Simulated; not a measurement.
# FeO3Ba, r2SCAN +U: a self-consistent calculation at fixed positions

Program: an electronic-structure code (development build), plane waves with its own PAW datasets. The cell is strained, with displaced atoms. It was generated, and needn't be a real material.

## Input

Lengths are in Å, energies in eV and positions fractional. Keys for the starting density, mixing and convergence are left out.

```yaml
crystal:
  lattice:
    - [4.119856, 0.038814, 0.100226]
    - [0.038814, 4.086727, 0.036447]
    - [0.100226, 0.036447, 4.060351]
  atoms:
    - { symbol: Fe, position: [0.522654, 0.54443, 0.52536] }
    - { symbol: O, position: [0.485822, 0.460076, 0.021311] }
    - { symbol: O, position: [0.025513, 0.497277, 0.500122] }
    - { symbol: O, position: [0.499054, 0.971329, 0.522074] }
    - { symbol: Ba, position: [0.986567, 0.984701, 0.994039] }
kpoints:
  mp_grid: { grid: [5, 5, 5], shift: [0.0, 0.0, 0.0] }
magnetization:
  spin_polarized: true
scf:
  occupations: { method: tetrahedron }
hamiltonian:
  pseudopotentials: { kind: paw }
  xc: r2scan
  hubbard:
    projectors: all-electron-ortho-atomic
    sites: [{ species: Fe, l: d, u_eff: 2.06 }]
basis:
  ecutwfc: 500
```

## Result

- Free energy: -12157.4823 eV per cell, -2431.4965 eV per atom (its zero depends on the PAW datasets)
- Valence electrons: 44
- k-points at the start of the run: 63
- Spin: collinear
- Total spin moment of the cell: about 4.0 μB

Electrons near each atom are the smooth valence density's integral over a sphere (radii in Å: Fe 1.40, O 0.95, Ba 1.40). The spheres may overlap, only waves up to 11 Å⁻¹ are summed, and the values aren't ionic charges. The spin moments are the program's own, from other spheres that don't overlap.

| Atom | Electrons | Spin moment, μB |
|---|---|---|
| Fe 1 | 15.91 | 3.34 |
| O 2 | 5.61 | -0.02 |
| O 3 | 5.62 | -0.01 |
| O 4 | 5.69 | 0.13 |
| Ba 5 | 7.39 | 0.00 |

Eigenvalues of the Hubbard occupation matrices (spin up; spin down):

- Fe 1 3d: 0.89 0.92 0.99 0.99 1.00; 0.14 0.19 0.20 0.25 0.29

Long-wave Fourier components of the smooth valence density, as its integral over the cell times exp(-iG·r), in electrons:

| h k l | d, Å | Re | Im |
|---|---|---|---|
| 1 0 0 | 4.116 | -12.5 | 0.93 |
| 0 1 0 | 4.086 | -12.1 | 3.62 |
| 0 0 1 | 4.056 | -12.4 | 2.25 |
| 1 0 1 | 2.962 | 9.36 | -2.55 |
| 1 1 0 | 2.926 | 8.60 | -2.66 |
| 0 1 1 | 2.904 | 8.65 | -4.89 |
| 1 -1 0 | 2.873 | 9.56 | 2.32 |
| 0 1 -1 | 2.854 | 9.98 | -4.09 |
| 1 0 -1 | 2.821 | 9.50 | 0.68 |
| 1 1 1 | 2.428 | 5.19 | 6.28 |
| 1 -1 1 | 2.369 | 3.06 | -2.65 |
| 1 1 -1 | 2.322 | 2.94 | 5.06 |
| 1 -1 -1 | 2.321 | 3.61 | -3.76 |
| 2 0 0 | 2.058 | 18.4 | -2.64 |

This state isn't known to be the ground state.
